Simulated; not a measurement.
# Se4Mo4Sb2, ωPBEh: a self-consistent calculation at fixed positions

Program: an electronic-structure code (development build), plane waves with its own PAW datasets. The cell is a known structure type with other elements put in, then strained and with its atoms displaced. It was generated, and needn't be a real material.

## Input

Lengths are in Å, energies in eV and positions fractional. Keys for the starting density, mixing and convergence are left out.

```yaml
crystal:
  lattice:
    - [6.798049, -0.062649, 0.053468]
    - [-0.030629, 3.279026, -0.030018]
    - [-2.527461, -0.061079, 9.695155]
  atoms:
    - { symbol: Se, position: [0.273877, 0.195135, 0.001819] }
    - { symbol: Se, position: [0.735553, 0.737804, 0.006311] }
    - { symbol: Mo, position: [0.655858, 0.256379, 0.475662] }
    - { symbol: Mo, position: [0.334222, 0.71264, 0.551048] }
    - { symbol: Sb, position: [0.99537, 0.188155, 0.34034] }
    - { symbol: Sb, position: [0.010806, 0.724073, 0.643433] }
    - { symbol: Se, position: [0.521712, 0.293769, 0.68811] }
    - { symbol: Se, position: [0.50017, 0.786707, 0.340374] }
    - { symbol: Mo, position: [0.898188, 0.248291, 0.891991] }
    - { symbol: Mo, position: [0.128411, 0.699219, 0.138398] }
kpoints:
  mp_grid: { grid: [2, 4, 1], shift: [0, 0, 0] }
magnetization:
  spin_polarized: false
scf:
  occupations: { method: gaussian, width: 0.1327 }
hamiltonian:
  pseudopotentials: { kind: paw }
  xc: wpbeh
basis:
  ecutwfc: 420
```

## Result

The hybrid ran on the mesh above. Its free energy and density were then corrected to a 3×6×2 mesh, by adding the change that a PBE run showed between the two meshes.

- Free energy: -54676.7618 eV per cell, -5467.6762 eV per atom (its zero depends on the PAW datasets)
- Valence electrons: 150
- k-points at the start of the run: 6
- Spin: not polarised

Electrons near each atom are the smooth valence density's integral over a sphere (radii in Å: Se 1.40, Mo 1.40, Sb 1.40). The spheres may overlap, only waves up to 11 Å⁻¹ are summed, and the values aren't ionic charges.

| Atom | Electrons |
|---|---|
| Se 1 | 15.19 |
| Se 2 | 15.21 |
| Mo 3 | 13.11 |
| Mo 4 | 13.01 |
| Sb 5 | 13.06 |
| Sb 6 | 13.12 |
| Se 7 | 15.59 |
| Se 8 | 15.71 |
| Mo 9 | 12.60 |
| Mo 10 | 12.54 |

Long-wave Fourier components of the smooth valence density, as its integral over the cell times exp(-iG·r), in electrons:

| h k l | d, Å | Re | Im |
|---|---|---|---|
| 0 0 1 | 9.714 | -6.46 | 0.00 |
| 1 0 0 | 6.590 | -1.05 | -0.36 |
| 1 0 -1 | 6.205 | 26.5 | 2.62 |
| 1 0 1 | 4.922 | 12.3 | -3.08 |
| 0 0 2 | 4.857 | 23.7 | -2.78 |
| 1 0 -2 | 4.467 | 15.6 | 3.38 |
| 1 0 2 | 3.520 | -21.3 | 1.10 |
| 2 0 -1 | 3.383 | -24.4 | 3.25 |
| 2 0 0 | 3.295 | 14.0 | -3.30 |
| 0 1 0 | 3.278 | -0.29 | 0.71 |
| 0 0 3 | 3.238 | 39.3 | 1.32 |
| 1 0 -3 | 3.237 | -11.2 | -8.53 |
| 0 1 -1 | 3.123 | -9.81 | 4.63 |
| 2 0 -2 | 3.103 | -32.5 | -2.18 |

This state isn't known to be the ground state.
